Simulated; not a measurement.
# NaO3Fe2, r2SCAN +U: a self-consistent calculation at fixed positions

Program: an electronic-structure code (development build), plane waves with its own PAW datasets. The cell matches entry 1529899 of the Crystallography Open Database, at 0.966 times its volume per atom.

## Input

Lengths are in Å, energies in eV and positions fractional. Keys for the starting density, mixing and convergence are left out.

```yaml
crystal:
  lattice:
    - [3.01196633, 0.0, 0.0]
    - [-1.50598316, 2.60843994, 0.0]
    - [0.0, 0.0, 7.68857043]
  atoms:
    - { symbol: Na, position: [0.0, 0.0, 0.5] }
    - { symbol: O, position: [0.33333, 0.66667, 0.665] }
    - { symbol: O, position: [0.66667, 0.33333, 0.335] }
    - { symbol: O, position: [0.0, 0.0, 0.0] }
    - { symbol: Fe, position: [0.33333, 0.66667, 0.1647], spin: 4.0 }
    - { symbol: Fe, position: [0.66667, 0.33333, 0.8353], spin: -4.0 }
kpoints:
  mp_grid: { grid: [7, 7, 3], shift: [0.0, 0.0, 0.5] }
magnetization:
  spin_polarized: true
scf:
  occupations: { method: gaussian, width: 0.0458 }
hamiltonian:
  pseudopotentials: { kind: paw }
  xc: r2scan
  hubbard:
    projectors: all-electron-ortho-atomic
    sites: [{ species: Fe, l: d, u_eff: 3.71 }]
basis:
  ecutwfc: 500
```

## Result

- Free energy: -12163.9117 eV per cell, -2027.3186 eV per atom (its zero depends on the PAW datasets)
- Energy extrapolated to zero smearing: -12163.9111 eV per cell
- Valence electrons: 59
- k-points at the start of the run: 74 (the crystal's symmetry wasn't imposed)
- Spin: collinear
- Total spin moment of the cell: about 0.0 μB

Electrons near each atom are the smooth valence density's integral over a sphere (radii in Å: Na 1.40, O 0.95, Fe 1.40). The spheres may overlap, only waves up to 11 Å⁻¹ are summed, and the values aren't ionic charges. The spin moments are the program's own, from other spheres that don't overlap.

| Atom | Electrons | Spin moment, μB |
|---|---|---|
| Na 1 | 9.03 | 0.00 |
| O 2 | 5.69 | -0.31 |
| O 3 | 5.69 | 0.31 |
| O 4 | 5.78 | 0.00 |
| Fe 5 | 15.28 | 3.78 |
| Fe 6 | 15.28 | -3.78 |

Long-wave Fourier components of the smooth valence density, as its integral over the cell times exp(-iG·r), in electrons:

| h k l | d, Å | Re | Im |
|---|---|---|---|
| 0 0 1 | 7.689 | 6.52 | 0.00 |
| 0 0 2 | 3.844 | -4.62 | 0.00 |
| 0 1 0 | 2.608 | -4.05 | -0.01 |
| 1 0 0 | 2.608 | -4.05 | -0.01 |
| 1 -1 0 | 2.608 | -4.06 | 0.00 |
| 0 0 3 | 2.563 | -14.5 | 0.00 |
| 0 1 1 | 2.470 | 3.68 | -0.07 |
| 0 1 -1 | 2.470 | -14.4 | 0.00 |
| 1 0 1 | 2.470 | -14.4 | 0.00 |
| 1 0 -1 | 2.470 | 3.68 | -0.07 |
| 1 -1 1 | 2.470 | 3.64 | 0.00 |
| 1 -1 -1 | 2.470 | -14.4 | 0.00 |
| 0 1 2 | 2.159 | 33.7 | 0.00 |
| 0 1 -2 | 2.159 | -3.82 | -0.06 |

This state isn't known to be the ground state.
